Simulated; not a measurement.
# Be4Te4, r2SCAN: a self-consistent calculation at fixed positions

Program: an electronic-structure code (development build), plane waves with its own PAW datasets. The cell is a known structure type with other elements put in, at an estimated volume. It was generated, and needn't be a real material.

## Input

Lengths are in Å, energies in eV and positions fractional. Keys for the starting density, mixing and convergence are left out.

```yaml
crystal:
  lattice:
    - [0.0, 3.363324, 0.0]
    - [6.185798, -1.681662, 0.0]
    - [-0.23269, 1.681662, -7.595008]
  atoms:
    - { symbol: Be, position: [0.65374, 0.12497, 0.81749] }
    - { symbol: Be, position: [0.34626, 0.87503, 0.18251] }
    - { symbol: Te, position: [0.92917, 0.69017, 0.83183] }
    - { symbol: Te, position: [0.07083, 0.30983, 0.16817] }
    - { symbol: Be, position: [0.11073, 0.77307, 0.55161] }
    - { symbol: Be, position: [0.88927, 0.22693, 0.44839] }
    - { symbol: Te, position: [0.30659, 0.42726, 0.81408] }
    - { symbol: Te, position: [0.69341, 0.57274, 0.18592] }
kpoints:
  mp_grid: { grid: [6, 3, 3], shift: [0.5, 0.5, 0.0] }
magnetization:
  spin_polarized: false
scf:
  occupations: { method: fermi_dirac }
  lower_state_search: "off"
hamiltonian:
  pseudopotentials: { kind: paw }
  xc: r2scan
basis:
  ecutwfc: 500
```

## Result

- Free energy: -28332.8554 eV per cell, -3541.6069 eV per atom (its zero depends on the PAW datasets)
- Energy extrapolated to zero smearing: -28332.7879 eV per cell
- Valence electrons: 72
- k-points at the start of the run: 27
- Spin: not polarised

Electrons near each atom are the smooth valence density's integral over a sphere (radii in Å: Be 1.31, Te 1.40). The spheres may overlap, only waves up to 11 Å⁻¹ are summed, and the values aren't ionic charges.

| Atom | Electrons |
|---|---|
| Be 1 | 1.48 |
| Be 2 | 1.48 |
| Te 3 | 14.82 |
| Te 4 | 14.82 |
| Be 5 | 1.52 |
| Be 6 | 1.52 |
| Te 7 | 14.83 |
| Te 8 | 14.83 |

Long-wave Fourier components of the smooth valence density, as its integral over the cell times exp(-iG·r), in electrons:

| h k l | d, Å | Re | Im |
|---|---|---|---|
| 0 0 1 | 7.595 | 23.8 | 0.00 |
| 0 1 0 | 6.183 | -32.3 | 0.00 |
| 0 1 -1 | 4.869 | -3.73 | 0.00 |
| 0 1 1 | 4.725 | -22.3 | 0.00 |
| 0 0 2 | 3.797 | -26.7 | 0.00 |
| 0 1 -2 | 3.281 | 24.2 | 0.00 |
| 0 1 2 | 3.193 | 7.56 | 0.00 |
| 1 0 0 | 3.179 | 11.1 | 0.00 |
| 1 -1 1 | 3.179 | 11.2 | 0.00 |
| 1 0 1 | 3.169 | 13.9 | 0.00 |
| 1 -1 0 | 3.169 | 13.9 | 0.00 |
| 0 2 0 | 3.091 | -3.45 | 0.00 |
| 0 2 -1 | 2.894 | 0.29 | 0.00 |
| 0 2 1 | 2.833 | -3.36 | 0.00 |

This state isn't known to be the ground state.
